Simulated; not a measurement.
# W3Al5In, a composed functional: a self-consistent calculation at fixed positions

Program: an electronic-structure code (development build), plane waves with its own PAW datasets. The cell is a crystal's, with a point defect. It was generated, and needn't be a real material.

## Input

Lengths are in Å, energies in eV and positions fractional. Keys for the starting density, mixing and convergence are left out.

```yaml
crystal:
  lattice:
    - [4.906521, -0.061771, 0.100241]
    - [-2.506755, 4.234008, -0.004302]
    - [0.139632, 0.073697, 6.722189]
  atoms:
    - { symbol: W, position: [0.490609, 0.485655, 0.139777] }
    - { symbol: W, position: [0.991095, 0.485669, 0.816728] }
    - { symbol: W, position: [0.538621, 0.9547, 0.513906] }
    - { symbol: Al, position: [0.833717, 0.190152, 0.167427] }
    - { symbol: Al, position: [0.624357, 0.836084, 0.847515] }
    - { symbol: Al, position: [0.804347, 0.676664, 0.509194] }
    - { symbol: In, position: [0.109367, 0.788108, 0.140936] }
    - { symbol: Al, position: [0.365451, 0.175087, 0.848755] }
    - { symbol: Al, position: [0.195427, 0.385513, 0.456543] }
kpoints:
  mp_grid: { grid: [4, 4, 3], shift: [0.0, 0.5, 0.0] }
magnetization:
  spin_polarized: false
scf:
  occupations: { method: fermi_dirac }
  lower_state_search: "off"
hamiltonian:
  pseudopotentials: { kind: paw }
  xc: { exchange: { b88: 0.2, slater: 0.8 }, correlation: pbe }
basis:
  ecutwfc: 420
```

## Result

- Free energy: -38339.4008 eV per cell, -4259.9334 eV per atom (its zero depends on the PAW datasets)
- Energy extrapolated to zero smearing: -38339.3133 eV per cell
- Valence electrons: 70
- k-points at the start of the run: 24
- Spin: not polarised

Electrons near each atom are the smooth valence density's integral over a sphere (radii in Å: W 1.40, Al 1.40, In 1.40). The spheres may overlap, only waves up to 11 Å⁻¹ are summed, and the values aren't ionic charges.

| Atom | Electrons |
|---|---|
| W 1 | 12.76 |
| W 2 | 12.55 |
| W 3 | 12.63 |
| Al 4 | 2.61 |
| Al 5 | 2.79 |
| Al 6 | 2.57 |
| In 7 | 12.08 |
| Al 8 | 2.63 |
| Al 9 | 2.67 |

Long-wave Fourier components of the smooth valence density, as its integral over the cell times exp(-iG·r), in electrons:

| h k l | d, Å | Re | Im |
|---|---|---|---|
| 0 0 1 | 6.717 | 7.19 | -4.84 |
| 1 -1 0 | 4.283 | -11.4 | -2.08 |
| 0 1 0 | 4.201 | -7.82 | 9.39 |
| 1 0 0 | 4.187 | -2.57 | -2.56 |
| 1 -1 1 | 3.653 | 0.27 | -21.3 |
| 1 0 1 | 3.630 | 4.67 | 1.81 |
| 0 1 1 | 3.599 | -9.11 | -0.20 |
| 1 -1 -1 | 3.571 | 12.3 | 2.36 |
| 0 1 -1 | 3.526 | -19.6 | 2.73 |
| 1 0 -1 | 3.481 | 14.2 | -12.4 |
| 0 0 2 | 3.358 | 0.03 | -10.4 |
| 1 0 2 | 2.682 | -14.1 | 8.51 |
| 1 -1 2 | 2.675 | -7.12 | -2.56 |
| 0 1 2 | 2.653 | 17.0 | 0.09 |

This state isn't known to be the ground state.
